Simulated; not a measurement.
# Hg2In4Se8, r2SCAN: a self-consistent calculation at fixed positions

Program: an electronic-structure code (development build), plane waves with its own PAW datasets. The cell is a known structure type with other elements put in, then strained and with its atoms displaced. It was generated, and needn't be a real material.

## Input

Lengths are in Å, energies in eV and positions fractional. Keys for the starting density, mixing and convergence are left out.

```yaml
crystal:
  lattice:
    - [0.000996, 5.630386, 5.714853]
    - [5.722821, -0.041929, 5.757778]
    - [5.691999, 5.642489, -0.011106]
  atoms:
    - { symbol: Hg, position: [0.973436, 0.011608, 0.040636] }
    - { symbol: Hg, position: [0.243761, 0.268137, 0.231676] }
    - { symbol: In, position: [0.638493, 0.637978, 0.605362] }
    - { symbol: In, position: [0.154605, 0.621608, 0.640736] }
    - { symbol: In, position: [0.567806, 0.665709, 0.107279] }
    - { symbol: In, position: [0.641991, 0.119607, 0.6084] }
    - { symbol: Se, position: [0.355176, 0.391608, 0.405858] }
    - { symbol: Se, position: [0.383759, 0.854576, 0.894956] }
    - { symbol: Se, position: [0.408968, 0.376291, 0.836692] }
    - { symbol: Se, position: [0.869441, 0.366204, 0.857036] }
    - { symbol: Se, position: [0.848114, 0.364873, 0.396623] }
    - { symbol: Se, position: [0.88554, 0.88271, 0.874906] }
    - { symbol: Se, position: [0.356408, 0.841349, 0.407591] }
    - { symbol: Se, position: [0.866591, 0.844822, 0.390176] }
kpoints:
  mp_grid: { grid: [3, 3, 3], shift: [0.0, 0.0, 0.0] }
magnetization:
  spin_polarized: false
scf:
  occupations: { method: fermi_dirac }
  lower_state_search: "off"
hamiltonian:
  pseudopotentials: { kind: paw }
  xc: r2scan
basis:
  ecutwfc: 500
```

## Result

- Free energy: -93932.5909 eV per cell, -6709.4708 eV per atom (its zero depends on the PAW datasets)
- Energy extrapolated to zero smearing: -93932.5745 eV per cell
- Valence electrons: 220
- k-points at the start of the run: 14
- Spin: not polarised

Electrons near each atom are the smooth valence density's integral over a sphere (radii in Å: Hg 1.40, In 1.40, Se 1.40). The spheres may overlap, only waves up to 11 Å⁻¹ are summed, and the values aren't ionic charges.

| Atom | Electrons |
|---|---|
| Hg 1 | 18.85 |
| Hg 2 | 18.54 |
| In 3 | 11.37 |
| In 4 | 11.46 |
| In 5 | 11.45 |
| In 6 | 11.28 |
| Se 7 | 15.06 |
| Se 8 | 15.23 |
| Se 9 | 15.11 |
| Se 10 | 15.12 |
| Se 11 | 15.07 |
| Se 12 | 15.02 |
| Se 13 | 15.16 |
| Se 14 | 15.26 |

Long-wave Fourier components of the smooth valence density, as the integral over the cell of the density times exp(-iG·r), in electrons:

| h k l | d, Å | Re | Im |
|---|---|---|---|
| 0 1 0 | 6.628 | -2.48 | 3.69 |
| 0 0 1 | 6.581 | -5.29 | 2.39 |
| 1 1 1 | 6.563 | 1.31 | -0.37 |
| 1 0 0 | 6.562 | -1.83 | 0.33 |
| 1 1 0 | 5.742 | 13.1 | 3.27 |
| 0 1 1 | 5.707 | 11.7 | -5.70 |
| 1 0 1 | 5.657 | -2.55 | -5.63 |
| 1 2 1 | 4.059 | 30.4 | -1.22 |
| 0 1 -1 | 4.049 | 31.2 | 3.88 |
| 1 0 -1 | 4.036 | 29.4 | 4.89 |
| 1 -1 0 | 4.028 | 27.7 | 15.2 |
| 2 1 1 | 4.011 | 29.0 | 17.8 |
| 1 1 2 | 4.007 | 28.9 | -7.24 |
| 1 2 0 | 3.472 | 27.1 | 21.8 |

This state isn't known to be the ground state.
